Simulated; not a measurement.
# F6PtMn, r2SCAN: a self-consistent calculation at fixed positions

Program: an electronic-structure code (development build), plane waves with its own PAW datasets. The cell is disordered. It was generated, and needn't be a real material.

## Input

Lengths are in Å, energies in eV and positions fractional. Keys for the starting density, mixing and convergence are left out.

```yaml
crystal:
  lattice:
    - [4.894613, -0.299593, 0.235395]
    - [0.731518, 4.661816, -0.951061]
    - [0.303116, -0.483381, 4.955778]
  atoms:
    - { symbol: F, position: [0.784381, 0.95415, 0.450017] }
    - { symbol: F, position: [0.620458, 0.175508, 0.852519] }
    - { symbol: F, position: [0.325662, 0.530316, 0.994091] }
    - { symbol: F, position: [0.330926, 0.700101, 0.641855] }
    - { symbol: F, position: [0.732576, 0.287508, 0.257885] }
    - { symbol: F, position: [0.039902, 0.118714, 0.765867] }
    - { symbol: Pt, position: [0.818884, 0.642954, 0.800304] }
    - { symbol: Mn, position: [0.250315, 0.096574, 0.240351] }
kpoints:
  mp_grid: { grid: [4, 4, 4], shift: [0.0, 0.0, 0.5] }
magnetization:
  spin_polarized: false
scf:
  occupations: { method: gaussian, width: 0.0741 }
  lower_state_search: "off"
hamiltonian:
  pseudopotentials: { kind: paw }
  xc: r2scan
basis:
  ecutwfc: 500
```

## Result

- Free energy: -21278.3389 eV per cell, -2659.7924 eV per atom (its zero depends on the PAW datasets)
- Energy extrapolated to zero smearing: -21278.3155 eV per cell
- Valence electrons: 75
- k-points at the start of the run: 32
- Spin: not polarised

Electrons near each atom are the smooth valence density's integral over a sphere (radii in Å: F 0.96, Pt 1.40, Mn 1.40). The spheres may overlap, only waves up to 11 Å⁻¹ are summed, and the values aren't ionic charges.

| Atom | Electrons |
|---|---|
| F 1 | 6.51 |
| F 2 | 6.50 |
| F 3 | 6.54 |
| F 4 | 6.53 |
| F 5 | 6.53 |
| F 6 | 6.55 |
| Pt 7 | 16.09 |
| Mn 8 | 13.21 |

Long-wave Fourier components of the smooth valence density, as its integral over the cell times exp(-iG·r), in electrons:

| h k l | d, Å | Re | Im |
|---|---|---|---|
| 1 0 0 | 4.842 | 2.17 | 4.72 |
| 0 0 1 | 4.738 | 5.56 | 9.46 |
| 0 1 0 | 4.586 | 5.09 | -2.94 |
| 0 1 -1 | 3.919 | 7.59 | 7.78 |
| 1 0 1 | 3.659 | -14.1 | 2.44 |
| 1 1 0 | 3.550 | 1.45 | -2.77 |
| 1 0 -1 | 3.167 | 8.13 | -7.36 |
| 1 -1 0 | 3.146 | 5.87 | -5.37 |
| 1 -1 1 | 3.070 | -3.03 | -5.06 |
| 1 1 -1 | 3.023 | 1.49 | 2.25 |
| 0 1 1 | 2.898 | -23.2 | -14.7 |
| 1 1 1 | 2.688 | -5.79 | 0.58 |
| 2 0 0 | 2.421 | -24.2 | 8.51 |
| 0 1 -2 | 2.413 | -10.4 | 7.20 |

This state isn't known to be the ground state.
